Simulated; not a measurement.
# Si16W8B, PBE: a self-consistent calculation at fixed positions

Program: an electronic-structure code (development build), plane waves with its own PAW datasets. The cell is a crystal's, with a point defect. It was generated, and needn't be a real material.

## Input

Lengths are in Å, energies in eV and positions fractional. Keys for the starting density, mixing and convergence are left out.

```yaml
crystal:
  lattice:
    - [0.004039, 6.537928, -0.022423]
    - [6.680248, 0.004039, 0.006412]
    - [3.334333, 3.298298, -8.009154]
  atoms:
    - { symbol: Si, position: [0.141226, 0.166262, 0.169319] }
    - { symbol: Si, position: [0.152652, 0.165969, 0.683912] }
    - { symbol: Si, position: [0.150136, 0.686112, 0.171787] }
    - { symbol: Si, position: [0.17201, 0.669466, 0.659742] }
    - { symbol: Si, position: [0.656557, 0.159152, 0.154926] }
    - { symbol: Si, position: [0.668597, 0.170747, 0.662564] }
    - { symbol: Si, position: [0.704035, 0.673511, 0.147742] }
    - { symbol: Si, position: [0.660609, 0.653654, 0.67602] }
    - { symbol: Si, position: [0.349538, 0.331788, 0.330807] }
    - { symbol: Si, position: [0.330639, 0.369759, 0.86016] }
    - { symbol: Si, position: [0.332809, 0.830627, 0.341077] }
    - { symbol: Si, position: [0.317774, 0.813228, 0.833126] }
    - { symbol: Si, position: [0.841181, 0.298258, 0.327421] }
    - { symbol: Si, position: [0.864231, 0.337213, 0.828152] }
    - { symbol: Si, position: [0.843686, 0.820385, 0.326612] }
    - { symbol: Si, position: [0.841544, 0.848373, 0.831371] }
    - { symbol: W, position: [0.974098, 0.985655, 0.022801] }
    - { symbol: W, position: [0.991925, 0.01689, 0.476684] }
    - { symbol: W, position: [0.976065, 0.46098, 0.026682] }
    - { symbol: W, position: [0.995013, 0.473872, 0.505991] }
    - { symbol: W, position: [0.504532, 0.029515, 0.996503] }
    - { symbol: W, position: [0.512979, 0.990262, 0.518857] }
    - { symbol: W, position: [0.535019, 0.525386, 0.981742] }
    - { symbol: W, position: [0.470615, 0.528703, 0.522788] }
    - { symbol: B, position: [0.385182, 0.110752, 0.293896] }
kpoints:
  mp_grid: { grid: [3, 3, 3], shift: [0.5, 0.5, 0.0] }
magnetization:
  spin_polarized: false
scf:
  occupations: { method: fermi_dirac }
  lower_state_search: "off"
hamiltonian:
  pseudopotentials: { kind: paw }
  xc: pbe
basis:
  ecutwfc: 420
```

## Result

- Free energy: -93404.0901 eV per cell, -3736.1636 eV per atom (its zero depends on the PAW datasets)
- Energy extrapolated to zero smearing: -93403.9795 eV per cell
- Valence electrons: 179
- k-points at the start of the run: 14
- Spin: not polarised

Electrons near each atom are the smooth valence density's integral over a sphere (radii in Å: Si 1.40, W 1.40, B 1.15). The spheres may overlap, only waves up to 11 Å⁻¹ are summed, and the values aren't ionic charges.

| Atom | Electrons |
|---|---|
| Si 1 | 4.06 |
| Si 2 | 3.58 |
| Si 3 | 3.59 |
| Si 4 | 3.83 |
| Si 5 | 4.43 |
| Si 6 | 3.66 |
| Si 7 | 3.81 |
| Si 8 | 3.83 |
| Si 9 | 4.10 |
| Si 10 | 3.83 |
| Si 11 | 4.10 |
| Si 12 | 3.56 |
| Si 13 | 3.99 |
| Si 14 | 3.80 |
| Si 15 | 3.84 |
| Si 16 | 3.63 |
| W 17 | 12.85 |
| W 18 | 12.72 |
| W 19 | 12.87 |
| W 20 | 12.56 |
| W 21 | 12.54 |
| W 22 | 12.66 |
| W 23 | 12.69 |
| W 24 | 12.64 |
| B 25 | 4.03 |

Long-wave Fourier components of the smooth valence density, as its integral over the cell times exp(-iG·r), in electrons:

| h k l | d, Å | Re | Im |
|---|---|---|---|
| 0 0 1 | 8.001 | 0.39 | -2.74 |
| 0 1 0 | 6.169 | 2.44 | -3.62 |
| 0 1 1 | 6.160 | -3.66 | -7.84 |
| 1 0 1 | 6.067 | 0.13 | -0.52 |
| 1 0 0 | 6.038 | 0.42 | 4.90 |
| 1 1 1 | 4.675 | 0.62 | 2.15 |
| 1 -1 0 | 4.670 | -0.82 | 6.43 |
| 0 1 -1 | 4.172 | 1.79 | 4.21 |
| 0 1 2 | 4.164 | -0.42 | 2.02 |
| 1 0 2 | 4.147 | 1.68 | 3.65 |
| 1 0 -1 | 4.119 | 0.99 | 13.1 |
| 1 -1 1 | 4.044 | -1.50 | -7.66 |
| 1 1 2 | 4.043 | 0.61 | 0.43 |
| 1 1 0 | 4.030 | -0.58 | -4.47 |

This state isn't known to be the ground state.
